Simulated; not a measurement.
# O10Na2Cr4, PBE +U: a self-consistent calculation at fixed positions

Program: an electronic-structure code (development build), plane waves with its own PAW datasets. The cell is a known structure type with other elements put in, at an estimated volume. It was generated, and needn't be a real material.

## Input

Lengths are in Å, energies in eV and positions fractional. Keys for the starting density, mixing and convergence are left out.

```yaml
crystal:
  lattice:
    - [11.17775455, 0.0, 0.0]
    - [0.0, 3.57647409, 0.0]
    - [0.0, 0.0, 4.63482123]
  atoms:
    - { symbol: O, position: [0.25, 0.25, 0.987], spin: 0.0 }
    - { symbol: O, position: [0.75, 0.75, 0.013], spin: 0.0 }
    - { symbol: O, position: [0.9259, 0.25, 0.014], spin: 0.0 }
    - { symbol: O, position: [0.5741, 0.25, 0.014], spin: 0.0 }
    - { symbol: O, position: [0.4259, 0.75, 0.986], spin: 0.0 }
    - { symbol: O, position: [0.0741, 0.75, 0.986], spin: 0.0 }
    - { symbol: Na, position: [0.75, 0.25, 0.36], spin: 0.0 }
    - { symbol: Na, position: [0.25, 0.75, 0.64], spin: 0.0 }
    - { symbol: Cr, position: [0.0983, 0.25, 0.1111], spin: 3.0 }
    - { symbol: Cr, position: [0.4017, 0.25, 0.1111], spin: 3.0 }
    - { symbol: Cr, position: [0.5983, 0.75, 0.8889], spin: 3.0 }
    - { symbol: Cr, position: [0.9017, 0.75, 0.8889], spin: 3.0 }
    - { symbol: O, position: [0.1116, 0.25, 0.458], spin: 0.0 }
    - { symbol: O, position: [0.3884, 0.25, 0.458], spin: 0.0 }
    - { symbol: O, position: [0.6116, 0.75, 0.542], spin: 0.0 }
    - { symbol: O, position: [0.8884, 0.75, 0.542], spin: 0.0 }
kpoints:
  mp_grid: { grid: [2, 5, 4], shift: [0.0, 0.0, 0.5] }
magnetization:
  spin_polarized: true
scf:
  occupations: { method: fermi_dirac }
hamiltonian:
  pseudopotentials: { kind: paw }
  xc: pbe
  hubbard:
    projectors: atomic
    sites: [{ species: Cr, l: d, u: 5.58, j: 0.4 }]
basis:
  ecutwfc: 420
```

## Result

- Free energy: -22141.0379 eV per cell, -1383.8149 eV per atom (its zero depends on the PAW datasets)
- Energy extrapolated to zero smearing: -22140.9706 eV per cell
- Valence electrons: 134
- k-points at the start of the run: 20 (the crystal's symmetry wasn't imposed)
- Spin: collinear
- Total spin moment of the cell: about 0.0 μB

Electrons near each atom are the smooth valence density's integral over a sphere (radii in Å: O 0.95, Na 1.40, Cr 1.40). The spheres may overlap, only waves up to 11 Å⁻¹ are summed, and the values aren't ionic charges. The spin moments are the program's own, from other spheres that don't overlap.

| Atom | Electrons | Spin moment, μB |
|---|---|---|
| O 1 | 5.79 | 0.00 |
| O 2 | 5.79 | 0.00 |
| O 3 | 5.74 | -0.12 |
| O 4 | 5.74 | 0.12 |
| O 5 | 5.74 | 0.12 |
| O 6 | 5.74 | -0.12 |
| Na 7 | 8.35 | 0.00 |
| Na 8 | 8.35 | 0.00 |
| Cr 9 | 15.34 | 1.32 |
| Cr 10 | 15.34 | -1.32 |
| Cr 11 | 15.34 | -1.32 |
| Cr 12 | 15.34 | 1.32 |
| O 13 | 5.67 | -0.20 |
| O 14 | 5.67 | 0.20 |
| O 15 | 5.67 | 0.20 |
| O 16 | 5.67 | -0.20 |

Long-wave Fourier components of the smooth valence density, as its integral over the cell times exp(-iG·r), in electrons:

| h k l | d, Å | Re | Im |
|---|---|---|---|
| 2 0 0 | 5.589 | 5.68 | 0.00 |
| 0 0 1 | 4.635 | 36.4 | 0.00 |
| 1 0 1 | 4.281 | -6.65 | 0.00 |
| 1 0 -1 | 4.281 | 6.65 | 0.00 |
| 2 0 1 | 3.568 | 17.8 | 0.00 |
| 2 0 -1 | 3.568 | 17.8 | 0.00 |
| 1 1 0 | 3.406 | -22.2 | 0.00 |
| 1 -1 0 | 3.406 | 22.2 | 0.00 |
| 3 0 1 | 2.904 | -35.8 | 0.00 |
| 3 0 -1 | 2.904 | 35.8 | 0.00 |
| 0 1 1 | 2.832 | -38.4 | 0.00 |
| 0 1 -1 | 2.832 | 38.4 | 0.00 |
| 4 0 0 | 2.794 | -26.8 | 0.00 |
| 1 1 1 | 2.745 | -14.0 | 0.00 |

This state isn't known to be the ground state.
